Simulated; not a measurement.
# Ba2Ti2O6, PBE +U: a self-consistent calculation at fixed positions

Program: an electronic-structure code (development build), plane waves with its own PAW datasets. The cell matches entry 9014668 of the Crystallography Open Database, at 0.983 times its volume per atom.

## Input

Lengths are in Å, energies in eV and positions fractional. Keys for the starting density, mixing and convergence are left out.

```yaml
crystal:
  lattice:
    - [3.97603095, 3.97603095, 0.0]
    - [3.97603095, -3.97603095, 0.0]
    - [0.0, 0.0, 3.99929771]
  atoms:
    - { symbol: Ba, position: [0.0, 0.0, 0.0] }
    - { symbol: Ba, position: [0.5, 0.5, 0.0] }
    - { symbol: Ti, position: [0.0, 0.5, 0.5021] }
    - { symbol: Ti, position: [0.5, 0.0, 0.5021] }
    - { symbol: O, position: [0.0, 0.5, 0.9847] }
    - { symbol: O, position: [0.5, 0.0, 0.9847] }
    - { symbol: O, position: [0.25, 0.25, 0.513] }
    - { symbol: O, position: [0.75, 0.75, 0.513] }
    - { symbol: O, position: [0.25, 0.75, 0.513] }
    - { symbol: O, position: [0.75, 0.25, 0.513] }
kpoints:
  mp_grid: { grid: [3, 3, 5], shift: [0.5, 0.5, 0.0] }
magnetization:
  spin_polarized: true
scf:
  occupations: { method: methfessel_paxton, width: 0.1081 }
hamiltonian:
  pseudopotentials: { kind: paw }
  xc: pbe
  hubbard:
    projectors: all-electron-ortho-atomic
    sites: [{ species: Ti, l: d, u_eff: 4.44 }]
basis:
  ecutwfc: 420
```

## Result

- Free energy: -20311.3024 eV per cell, -2031.1302 eV per atom (its zero depends on the PAW datasets)
- Energy extrapolated to zero smearing: -20311.3024 eV per cell
- Valence electrons: 80
- k-points at the start of the run: 9
- Spin: collinear, with every site's spin moment under 0.01 μB

Electrons near each atom are the smooth valence density's integral over a sphere (radii in Å: Ba 1.40, Ti 1.40, O 0.95). The spheres may overlap, only waves up to 11 Å⁻¹ are summed, and the values aren't ionic charges.

| Atom | Electrons |
|---|---|
| Ba 1 | 7.47 |
| Ba 2 | 7.47 |
| Ti 3 | 11.68 |
| Ti 4 | 11.68 |
| O 5 | 5.74 |
| O 6 | 5.74 |
| O 7 | 5.74 |
| O 8 | 5.74 |
| O 9 | 5.74 |
| O 10 | 5.74 |

Long-wave Fourier components of the smooth valence density, as its integral over the cell times exp(-iG·r), in electrons:

| h k l | d, Å | Re | Im |
|---|---|---|---|
| 0 0 1 | 3.999 | -16.9 | 2.96 |
| 1 1 0 | 3.976 | -16.9 | 0.00 |
| 1 -1 0 | 3.976 | -16.9 | 0.00 |
| 1 1 1 | 2.820 | 10.9 | -1.05 |
| 1 1 -1 | 2.820 | 10.9 | 1.05 |
| 1 -1 1 | 2.820 | 10.9 | -1.05 |
| 1 -1 -1 | 2.820 | 10.9 | 1.05 |
| 0 2 0 | 2.812 | 10.8 | 0.00 |
| 2 0 0 | 2.812 | 10.8 | 0.00 |
| 2 0 1 | 2.300 | 14.1 | -0.32 |
| 2 0 -1 | 2.300 | 14.1 | 0.32 |
| 0 2 1 | 2.300 | 14.1 | -0.32 |
| 0 2 -1 | 2.300 | 14.1 | 0.32 |
| 0 0 2 | 2.000 | 29.4 | -1.05 |

This state isn't known to be the ground state.
